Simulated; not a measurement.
# CuO6TeBa2, PBE: a self-consistent calculation at fixed positions

Program: an electronic-structure code (development build), plane waves with its own PAW datasets. The cell matches entry 1521262 of the Crystallography Open Database, at 1.010 times its volume per atom.

## Input

Lengths are in Å, energies in eV and positions fractional. Keys for the starting density, mixing and convergence are left out.

```yaml
crystal:
  lattice:
    - [0.0, 5.608065, 0.0]
    - [5.608065, 0.0, 0.0]
    - [2.804032, 2.804032, -4.335032]
  atoms:
    - { symbol: Cu, position: [0.0, 0.0, 0.0] }
    - { symbol: O, position: [0.244, 0.263, 0.0] }
    - { symbol: O, position: [0.263, 0.756, 0.0] }
    - { symbol: O, position: [0.756, 0.737, 0.0] }
    - { symbol: O, position: [0.737, 0.244, 1.0] }
    - { symbol: Te, position: [0.5, 0.5, 0.0] }
    - { symbol: O, position: [0.281, 0.281, 0.438] }
    - { symbol: O, position: [0.719, 0.719, 0.562] }
    - { symbol: Ba, position: [0.75, 0.25, 0.5] }
    - { symbol: Ba, position: [0.25, 0.75, 0.5] }
kpoints:
  mp_grid: { grid: [4, 4, 4], shift: [0.0, 0.0, 0.0] }
magnetization:
  spin_polarized: false
scf:
  occupations: { method: fermi_dirac }
  lower_state_search: "off"
hamiltonian:
  pseudopotentials: { kind: paw }
  xc: pbe
basis:
  ecutwfc: 420
```

## Result

- Free energy: -28911.2351 eV per cell, -2891.1235 eV per atom (its zero depends on the PAW datasets)
- Energy extrapolated to zero smearing: -28911.1865 eV per cell
- Valence electrons: 91
- k-points at the start of the run: 14
- Spin: not polarised

Electrons near each atom are the smooth valence density's integral over a sphere (radii in Å: Cu 1.40, O 0.95, Te 1.40, Ba 1.40). The spheres may overlap, only waves up to 11 Å⁻¹ are summed, and the values aren't ionic charges.

| Atom | Electrons |
|---|---|
| Cu 1 | 18.66 |
| O 2 | 5.72 |
| O 3 | 5.72 |
| O 4 | 5.72 |
| O 5 | 5.72 |
| Te 6 | 15.29 |
| O 7 | 5.73 |
| O 8 | 5.73 |
| Ba 9 | 7.41 |
| Ba 10 | 7.41 |

Long-wave Fourier components of the smooth valence density, as its integral over the cell times exp(-iG·r), in electrons:

| h k l | d, Å | Re | Im |
|---|---|---|---|
| 0 1 1 | 4.709 | 1.93 | 0.00 |
| 1 0 0 | 4.709 | 1.93 | 0.00 |
| 1 0 1 | 4.709 | 1.93 | 0.00 |
| 0 1 0 | 4.709 | 1.93 | 0.00 |
| 0 0 1 | 4.335 | 28.0 | 0.00 |
| 1 1 1 | 3.966 | 26.9 | 0.00 |
| 1 -1 0 | 3.966 | 26.9 | 0.00 |
| 1 1 0 | 2.926 | 21.4 | 0.00 |
| 1 1 2 | 2.926 | 21.4 | 0.00 |
| 1 -1 1 | 2.926 | 21.4 | 0.00 |
| 1 -1 -1 | 2.926 | 21.4 | 0.00 |
| 0 2 1 | 2.804 | 20.2 | 0.00 |
| 2 0 1 | 2.804 | 20.2 | 0.00 |
| 0 1 2 | 2.569 | 9.53 | 0.00 |

This state isn't known to be the ground state.
